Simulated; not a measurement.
# SeHg2, a composed functional: a self-consistent calculation at fixed positions

Program: an electronic-structure code (development build), plane waves with its own PAW datasets. The cell is a known structure type with other elements put in, then strained and with its atoms displaced. It was generated, and needn't be a real material.

## Input

Lengths are in Å, energies in eV and positions fractional. Keys for the starting density, mixing and convergence are left out.

```yaml
crystal:
  lattice:
    - [-0.034489, 3.800458, 3.734573]
    - [3.871764, -0.043941, 3.744024]
    - [3.751569, 3.689715, 0.076254]
  atoms:
    - { symbol: Se, position: [0.001262, 0.992884, 0.992343] }
    - { symbol: Hg, position: [0.252381, 0.255695, 0.242077] }
    - { symbol: Hg, position: [0.749866, 0.75948, 0.747179] }
kpoints:
  mp_grid: { grid: [4, 4, 4], shift: [0.0, 0.0, 0.0] }
magnetization:
  spin_polarized: false
scf:
  occupations: { method: fermi_dirac }
  lower_state_search: "off"
hamiltonian:
  pseudopotentials: { kind: paw }
  xc: { exchange: r2scan, correlation: pbesol }
basis:
  ecutwfc: 500
```

## Result

- Free energy: -33167.0817 eV per cell, -11055.6939 eV per atom (its zero depends on the PAW datasets)
- Energy extrapolated to zero smearing: -33167.0621 eV per cell
- Valence electrons: 56
- k-points at the start of the run: 36
- Spin: not polarised

Electrons near each atom are the smooth valence density's integral over a sphere (radii in Å: Se 1.40, Hg 1.40). The spheres may overlap, only waves up to 11 Å⁻¹ are summed, and the values aren't ionic charges.

| Atom | Electrons |
|---|---|
| Se 1 | 14.71 |
| Hg 2 | 18.39 |
| Hg 3 | 18.38 |

Long-wave Fourier components of the smooth valence density, as its integral over the cell times exp(-iG·r), in electrons:

| h k l | d, Å | Re | Im |
|---|---|---|---|
| 0 1 0 | 4.411 | 13.5 | 0.57 |
| 1 0 0 | 4.397 | 12.9 | -0.10 |
| 1 1 1 | 4.347 | 12.4 | 1.13 |
| 0 0 1 | 4.229 | 13.5 | 0.64 |
| 0 1 1 | 3.826 | -17.2 | 1.56 |
| 1 0 1 | 3.764 | -16.9 | -0.29 |
| 1 1 0 | 3.700 | -16.7 | 2.03 |
| 1 -1 0 | 2.740 | 33.2 | 0.41 |
| 1 2 1 | 2.691 | 32.6 | -0.27 |
| 2 1 1 | 2.664 | 32.4 | 0.13 |
| 1 1 2 | 2.630 | 32.0 | 1.59 |
| 1 0 -1 | 2.629 | 32.0 | -1.46 |
| 0 1 -1 | 2.615 | 31.8 | -1.83 |
| 0 2 1 | 2.334 | 8.04 | 1.27 |

This state isn't known to be the ground state.
